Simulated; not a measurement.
# ZrB, PBE: a self-consistent calculation at fixed positions

Program: an electronic-structure code (development build), plane waves with its own PAW datasets. The cell is a known structure type with other elements put in, at an estimated volume. It was generated, and needn't be a real material.

## Input

Lengths are in Å, energies in eV and positions fractional. Keys for the starting density, mixing and convergence are left out.

```yaml
crystal:
  lattice:
    - [0.0, 2.23489, 2.23489]
    - [2.23489, 0.0, 2.23489]
    - [2.23489, 2.23489, 0.0]
  atoms:
    - { symbol: Zr, position: [0.5, 0.5, 0.5] }
    - { symbol: B, position: [0.0, 0.0, 0.0] }
kpoints:
  mp_grid: { grid: [7, 7, 7], shift: [0.0, 0.0, 0.0] }
magnetization:
  spin_polarized: false
scf:
  occupations: { method: fermi_dirac }
  lower_state_search: "off"
hamiltonian:
  pseudopotentials: { kind: paw }
  xc: pbe
basis:
  ecutwfc: 420
```

## Result

- Free energy: -4339.2017 eV per cell, -2169.6008 eV per atom (its zero depends on the PAW datasets)
- Energy extrapolated to zero smearing: -4339.1806 eV per cell
- Valence electrons: 15
- k-points at the start of the run: 20
- Spin: not polarised

Electrons near each atom are the smooth valence density's integral over a sphere (radii in Å: Zr 1.40, B 1.15). The spheres may overlap, only waves up to 11 Å⁻¹ are summed, and the values aren't ionic charges.

| Atom | Electrons |
|---|---|
| Zr 1 | 10.87 |
| B 2 | 3.29 |

Long-wave Fourier components of the smooth valence density, as its integral over the cell times exp(-iG·r), in electrons:

| h k l | d, Å | Re | Im |
|---|---|---|---|
| 0 0 1 | 2.581 | -3.82 | 0.00 |
| 0 1 0 | 2.581 | -3.82 | 0.00 |
| 1 0 0 | 2.581 | -3.82 | 0.00 |
| 1 1 1 | 2.581 | -3.82 | 0.00 |
| 0 1 1 | 2.235 | 4.68 | 0.00 |
| 1 0 1 | 2.235 | 4.68 | 0.00 |
| 1 1 0 | 2.235 | 4.68 | 0.00 |
| 0 1 -1 | 1.580 | 1.84 | 0.00 |
| 1 0 -1 | 1.580 | 1.84 | 0.00 |
| 1 1 2 | 1.580 | 1.84 | 0.00 |
| 1 2 1 | 1.580 | 1.84 | 0.00 |
| 1 -1 0 | 1.580 | 1.84 | 0.00 |
| 2 1 1 | 1.580 | 1.84 | 0.00 |
| 0 1 2 | 1.348 | -0.90 | 0.00 |

This state isn't known to be the ground state.
